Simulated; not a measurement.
# C4Zn2N4, BLYP: a self-consistent calculation at fixed positions

Program: an electronic-structure code (development build), plane waves with its own PAW datasets. The cell is strained, with displaced atoms. It was generated, and needn't be a real material.

## Input

Lengths are in Å, energies in eV and positions fractional. Keys for the starting density, mixing and convergence are left out.

```yaml
crystal:
  lattice:
    - [5.933756, -0.002841, -0.012409]
    - [-0.002841, 5.943873, 0.045548]
    - [-0.012409, 0.045548, 5.954016]
  atoms:
    - { symbol: C, position: [0.188445, 0.182755, 0.18591] }
    - { symbol: C, position: [0.191204, 0.818291, 0.809783] }
    - { symbol: C, position: [0.808539, 0.811007, 0.189858] }
    - { symbol: C, position: [0.810048, 0.192657, 0.808285] }
    - { symbol: Zn, position: [0.991974, 0.998812, 0.999111] }
    - { symbol: Zn, position: [0.507646, 0.502008, 0.502386] }
    - { symbol: "N", position: [0.30168, 0.300809, 0.301734] }
    - { symbol: "N", position: [0.298109, 0.697928, 0.700724] }
    - { symbol: "N", position: [0.700482, 0.700771, 0.298194] }
    - { symbol: "N", position: [0.698988, 0.305249, 0.701042] }
kpoints:
  mp_grid: { grid: [3, 3, 3], shift: [0.0, 0.0, 0.5] }
magnetization:
  spin_polarized: false
scf:
  occupations: { method: fermi_dirac }
  lower_state_search: "off"
hamiltonian:
  pseudopotentials: { kind: paw }
  xc: blyp
basis:
  ecutwfc: 420
```

## Result

- Free energy: -9204.8523 eV per cell, -920.4852 eV per atom (its zero depends on the PAW datasets)
- Energy extrapolated to zero smearing: -9204.8523 eV per cell
- Valence electrons: 60
- k-points at the start of the run: 14
- Spin: not polarised

Electrons near each atom are the smooth valence density's integral over a sphere (radii in Å: C 1.06, Zn 1.40, N 1.02). The spheres may overlap, only waves up to 11 Å⁻¹ are summed, and the values aren't ionic charges.

| Atom | Electrons |
|---|---|
| C 1 | 4.46 |
| C 2 | 4.58 |
| C 3 | 4.80 |
| C 4 | 4.74 |
| Zn 5 | 12.16 |
| Zn 6 | 11.38 |
| N 7 | 5.24 |
| N 8 | 5.31 |
| N 9 | 5.44 |
| N 10 | 5.42 |

Long-wave Fourier components of the smooth valence density, as the integral over the cell of the density times exp(-iG·r), in electrons:

| h k l | d, Å | Re | Im |
|---|---|---|---|
| 0 0 1 | 5.954 | -0.33 | 0.28 |
| 0 1 0 | 5.943 | -0.36 | 0.22 |
| 1 0 0 | 5.934 | -0.46 | 1.02 |
| 0 1 1 | 4.239 | 23.0 | -0.32 |
| 1 0 -1 | 4.212 | 22.4 | 0.09 |
| 1 -1 0 | 4.201 | 22.7 | -0.25 |
| 1 1 0 | 4.197 | 22.6 | -0.29 |
| 1 0 1 | 4.194 | 22.6 | 0.00 |
| 0 1 -1 | 4.174 | 22.5 | 0.26 |
| 1 -1 -1 | 3.455 | 0.14 | 21.5 |
| 1 1 1 | 3.443 | 0.41 | 22.0 |
| 1 1 -1 | 3.418 | 0.06 | -20.2 |
| 1 -1 1 | 3.410 | 0.43 | -19.9 |
| 0 0 2 | 2.977 | -0.51 | -0.22 |

This state isn't known to be the ground state.
